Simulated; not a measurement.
# Ag2N2S2La2, a composed functional: a self-consistent calculation at fixed positions

Program: an electronic-structure code (development build), plane waves with its own PAW datasets. The cell is a known structure type with other elements put in, at an estimated volume. It was generated, and needn't be a real material.

## Input

Lengths are in Å, energies in eV and positions fractional. Keys for the starting density, mixing and convergence are left out.

```yaml
crystal:
  lattice:
    - [4.114655, 0.0, 0.0]
    - [0.0, 4.114655, 0.0]
    - [0.0, 0.0, 9.183301]
  atoms:
    - { symbol: Ag, position: [0.75, 0.25, 0.5] }
    - { symbol: Ag, position: [0.25, 0.75, 0.5] }
    - { symbol: "N", position: [0.75, 0.25, 0.0] }
    - { symbol: "N", position: [0.25, 0.75, 0.0] }
    - { symbol: S, position: [0.25, 0.25, 0.6929] }
    - { symbol: S, position: [0.75, 0.75, 0.3071] }
    - { symbol: La, position: [0.25, 0.25, 0.1356] }
    - { symbol: La, position: [0.75, 0.75, 0.8644] }
kpoints:
  mp_grid: { grid: [5, 5, 2], shift: [0.0, 0.0, 0.5] }
magnetization:
  spin_polarized: false
scf:
  occupations: { method: fermi_dirac, width: 0.0829 }
  lower_state_search: "off"
hamiltonian:
  pseudopotentials: { kind: paw }
  xc:
    exchange: { pbe: { weight: 1.0, kappa: 0.837, mu: 0.2289 } }
    correlation: lyp
total_charge: 1
basis:
  ecutwfc: 420
```

## Result

- Free energy: -30297.6217 eV per cell, -3787.2027 eV per atom (its zero depends on the PAW datasets)
- Energy extrapolated to zero smearing: -30297.5523 eV per cell
- Valence electrons: 81
- k-points at the start of the run: 6
- Spin: not polarised

Electrons near each atom are the smooth valence density's integral over a sphere (radii in Å: Ag 1.40, N 1.02, S 1.32, La 1.40). The spheres may overlap, only waves up to 11 Å⁻¹ are summed, and the values aren't ionic charges.

| Atom | Electrons |
|---|---|
| Ag 1 | 17.95 |
| Ag 2 | 17.95 |
| N 3 | 4.69 |
| N 4 | 4.69 |
| S 5 | 5.16 |
| S 6 | 5.16 |
| La 7 | 8.26 |
| La 8 | 8.26 |

Long-wave Fourier components of the smooth valence density, as its integral over the cell times exp(-iG·r), in electrons:

| h k l | d, Å | Re | Im |
|---|---|---|---|
| 0 0 1 | 9.183 | -17.5 | 0.00 |
| 0 0 2 | 4.592 | 32.0 | 0.00 |
| 0 1 1 | 3.755 | -1.62 | 0.00 |
| 0 1 -1 | 3.755 | 1.62 | 0.00 |
| 1 0 1 | 3.755 | -1.62 | 0.00 |
| 1 0 -1 | 3.755 | 1.62 | 0.00 |
| 0 1 2 | 3.064 | -11.9 | 0.00 |
| 0 1 -2 | 3.064 | 11.9 | 0.00 |
| 1 0 2 | 3.064 | -11.9 | 0.00 |
| 1 0 -2 | 3.064 | 11.9 | 0.00 |
| 0 0 3 | 3.061 | -20.9 | 0.00 |
| 1 1 0 | 2.909 | 18.9 | 0.00 |
| 1 -1 0 | 2.909 | -18.9 | 0.00 |
| 1 1 1 | 2.774 | -20.4 | 0.00 |

This state isn't known to be the ground state.
